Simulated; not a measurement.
# Mg15S16, PBE: a self-consistent calculation at fixed positions

Program: an electronic-structure code (development build), plane waves with its own PAW datasets. The cell is a crystal's, with a point defect. It was generated, and needn't be a real material.

## Input

Lengths are in Å, energies in eV and positions fractional. Keys for the starting density, mixing and convergence are left out.

```yaml
crystal:
  lattice:
    - [-5.27028689, 5.27028689, 5.27028689]
    - [5.27028689, -5.27028689, 5.27028689]
    - [5.27028689, 5.27028689, -5.27028689]
  atoms:
    - { symbol: Mg, position: [0.0, 0.25, 0.75] }
    - { symbol: Mg, position: [0.0, 0.5, 0.5] }
    - { symbol: Mg, position: [0.0, 0.75, 0.25] }
    - { symbol: Mg, position: [0.25, 0.0, 0.75] }
    - { symbol: Mg, position: [0.25, 0.25, 0.5] }
    - { symbol: Mg, position: [0.25, 0.5, 0.25] }
    - { symbol: Mg, position: [0.25, 0.75, 0.0] }
    - { symbol: Mg, position: [0.5, 0.0, 0.5] }
    - { symbol: Mg, position: [0.5, 0.25, 0.25] }
    - { symbol: Mg, position: [0.5, 0.5, 0.0] }
    - { symbol: Mg, position: [0.5, 0.75, 0.75] }
    - { symbol: Mg, position: [0.75, 0.0, 0.25] }
    - { symbol: Mg, position: [0.75, 0.25, 0.0] }
    - { symbol: Mg, position: [0.75, 0.5, 0.75] }
    - { symbol: Mg, position: [0.75, 0.75, 0.5] }
    - { symbol: S, position: [0.5, 0.5, 0.5] }
    - { symbol: S, position: [0.5, 0.75, 0.25] }
    - { symbol: S, position: [0.5, 0.0, 0.0] }
    - { symbol: S, position: [0.5, 0.25, 0.75] }
    - { symbol: S, position: [0.75, 0.5, 0.25] }
    - { symbol: S, position: [0.753463306, 0.753463306, 0.0], spin: 0.1667 }
    - { symbol: S, position: [0.753463306, 0.0, 0.753463306], spin: 0.1667 }
    - { symbol: S, position: [0.75, 0.25, 0.5] }
    - { symbol: S, position: [0.0, 0.5, 0.0] }
    - { symbol: S, position: [0.0, 0.753463306, 0.753463306], spin: 0.1667 }
    - { symbol: S, position: [0.0, 0.0, 0.5] }
    - { symbol: S, position: [0.0, 0.246536694, 0.246536694], spin: 0.1667 }
    - { symbol: S, position: [0.25, 0.5, 0.75] }
    - { symbol: S, position: [0.25, 0.75, 0.5] }
    - { symbol: S, position: [0.246536694, 0.0, 0.246536694], spin: 0.1667 }
    - { symbol: S, position: [0.246536694, 0.246536694, 0.0], spin: 0.1667 }
kpoints:
  mp_grid: { grid: [3, 3, 3], shift: [0.5, 0.5, 0.5] }
magnetization:
  spin_polarized: true
scf:
  occupations: { method: gaussian, width: 0.0385 }
hamiltonian:
  pseudopotentials: { kind: paw }
  xc: pbe
basis:
  ecutwfc: 420
total_charge: -1
```

## Result

- Free energy: -43324.8244 eV per cell, -1397.5750 eV per atom (its zero depends on the PAW datasets)
- Energy extrapolated to zero smearing: -43324.8163 eV per cell
- Valence electrons: 247
- k-points at the start of the run: 4
- Spin: collinear

Electrons near each atom are the smooth valence density's integral over a sphere (radii in Å: Mg 1.40, S 1.32). The spheres may overlap, only waves up to 11 Å⁻¹ are summed, and the values aren't ionic charges. The spin moments are the program's own, from other spheres that don't overlap.

| Atom | Electrons | Spin moment, μB |
|---|---|---|
| Mg 1 | 8.94 | 0.00 |
| Mg 2 | 8.95 | 0.00 |
| Mg 3 | 8.94 | 0.00 |
| Mg 4 | 8.94 | 0.00 |
| Mg 5 | 8.94 | 0.00 |
| Mg 6 | 8.94 | 0.00 |
| Mg 7 | 8.94 | 0.00 |
| Mg 8 | 8.95 | 0.00 |
| Mg 9 | 8.94 | 0.00 |
| Mg 10 | 8.95 | 0.00 |
| Mg 11 | 8.94 | 0.00 |
| Mg 12 | 8.94 | 0.00 |
| Mg 13 | 8.94 | 0.00 |
| Mg 14 | 8.94 | 0.00 |
| Mg 15 | 8.94 | 0.00 |
| S 16 | 5.45 | 0.02 |
| S 17 | 5.45 | 0.02 |
| S 18 | 5.45 | 0.02 |
| S 19 | 5.45 | 0.02 |
| S 20 | 5.45 | 0.02 |
| S 21 | 5.36 | 0.09 |
| S 22 | 5.36 | 0.09 |
| S 23 | 5.45 | 0.02 |
| S 24 | 5.45 | 0.02 |
| S 25 | 5.36 | 0.09 |
| S 26 | 5.45 | 0.02 |
| S 27 | 5.36 | 0.09 |
| S 28 | 5.45 | 0.02 |
| S 29 | 5.45 | 0.02 |
| S 30 | 5.36 | 0.09 |
| S 31 | 5.36 | 0.09 |

Long-wave Fourier components of the smooth valence density, as its integral over the cell times exp(-iG·r), in electrons:

| h k l | d, Å | Re | Im |
|---|---|---|---|
| 0 0 1 | 7.453 | -8.61 | 0.00 |
| 0 1 0 | 7.453 | -8.61 | 0.00 |
| 0 1 -1 | 7.453 | -8.61 | 0.00 |
| 1 0 0 | 7.453 | -8.61 | 0.00 |
| 1 0 -1 | 7.453 | -8.61 | 0.00 |
| 1 -1 0 | 7.453 | -8.61 | 0.00 |
| 1 1 -1 | 5.270 | -8.35 | 0.00 |
| 1 -1 1 | 5.270 | -8.35 | 0.00 |
| 1 -1 -1 | 5.270 | -8.35 | 0.00 |
| 0 1 1 | 4.303 | -7.75 | 0.00 |
| 0 1 -2 | 4.303 | -7.75 | 0.00 |
| 0 2 -1 | 4.303 | -7.75 | 0.00 |
| 1 0 1 | 4.303 | -7.75 | 0.00 |
| 1 0 -2 | 4.303 | -7.75 | 0.00 |

This state isn't known to be the ground state.
